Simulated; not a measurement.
# LiInAg2, PBE: a self-consistent calculation at fixed positions

Program: an electronic-structure code (development build), plane waves with its own PAW datasets. The cell is a known structure type with other elements put in, at an estimated volume. It was generated, and needn't be a real material.

## Input

Lengths are in Å, energies in eV and positions fractional. Keys for the starting density, mixing and convergence are left out.

```yaml
crystal:
  lattice:
    - [0.0, 3.367106, 3.367106]
    - [3.367106, 0.0, 3.367106]
    - [3.367106, 3.367106, 0.0]
  atoms:
    - { symbol: Li, position: [0.75, 0.75, 0.75] }
    - { symbol: In, position: [0.25, 0.25, 0.25] }
    - { symbol: Ag, position: [0.5, 0.5, 0.5] }
    - { symbol: Ag, position: [0.0, 0.0, 0.0] }
kpoints:
  mp_grid: { grid: [5, 5, 5], shift: [0.0, 0.0, 0.0] }
magnetization:
  spin_polarized: false
scf:
  occupations: { method: fermi_dirac }
  lower_state_search: "off"
hamiltonian:
  pseudopotentials: { kind: paw }
  xc: pbe
basis:
  ecutwfc: 420
```

## Result

- Free energy: -20984.5398 eV per cell, -5246.1350 eV per atom (its zero depends on the PAW datasets)
- Energy extrapolated to zero smearing: -20984.5194 eV per cell
- Valence electrons: 54
- k-points at the start of the run: 10
- Spin: not polarised

Electrons near each atom are the smooth valence density's integral over a sphere (radii in Å: Li 1.40, In 1.40, Ag 1.40). The spheres may overlap, only waves up to 11 Å⁻¹ are summed, and the values aren't ionic charges.

| Atom | Electrons |
|---|---|
| Li 1 | 2.63 |
| In 2 | 11.47 |
| Ag 3 | 18.03 |
| Ag 4 | 18.03 |

Long-wave Fourier components of the smooth valence density, as its integral over the cell times exp(-iG·r), in electrons:

| h k l | d, Å | Re | Im |
|---|---|---|---|
| 0 0 1 | 3.888 | 0.00 | -7.02 |
| 0 1 0 | 3.888 | 0.00 | -7.02 |
| 1 0 0 | 3.888 | 0.00 | -7.02 |
| 1 1 1 | 3.888 | 0.00 | 7.02 |
| 0 1 1 | 3.367 | 17.0 | 0.00 |
| 1 0 1 | 3.367 | 17.0 | 0.00 |
| 1 1 0 | 3.367 | 17.0 | 0.00 |
| 0 1 -1 | 2.381 | 28.1 | 0.00 |
| 1 0 -1 | 2.381 | 28.1 | 0.00 |
| 1 2 1 | 2.381 | 28.1 | 0.00 |
| 1 -1 0 | 2.381 | 28.1 | 0.00 |
| 2 1 1 | 2.381 | 28.1 | 0.00 |
| 1 1 2 | 2.381 | 28.1 | 0.00 |
| 0 1 2 | 2.030 | 0.00 | 3.33 |

This state isn't known to be the ground state.
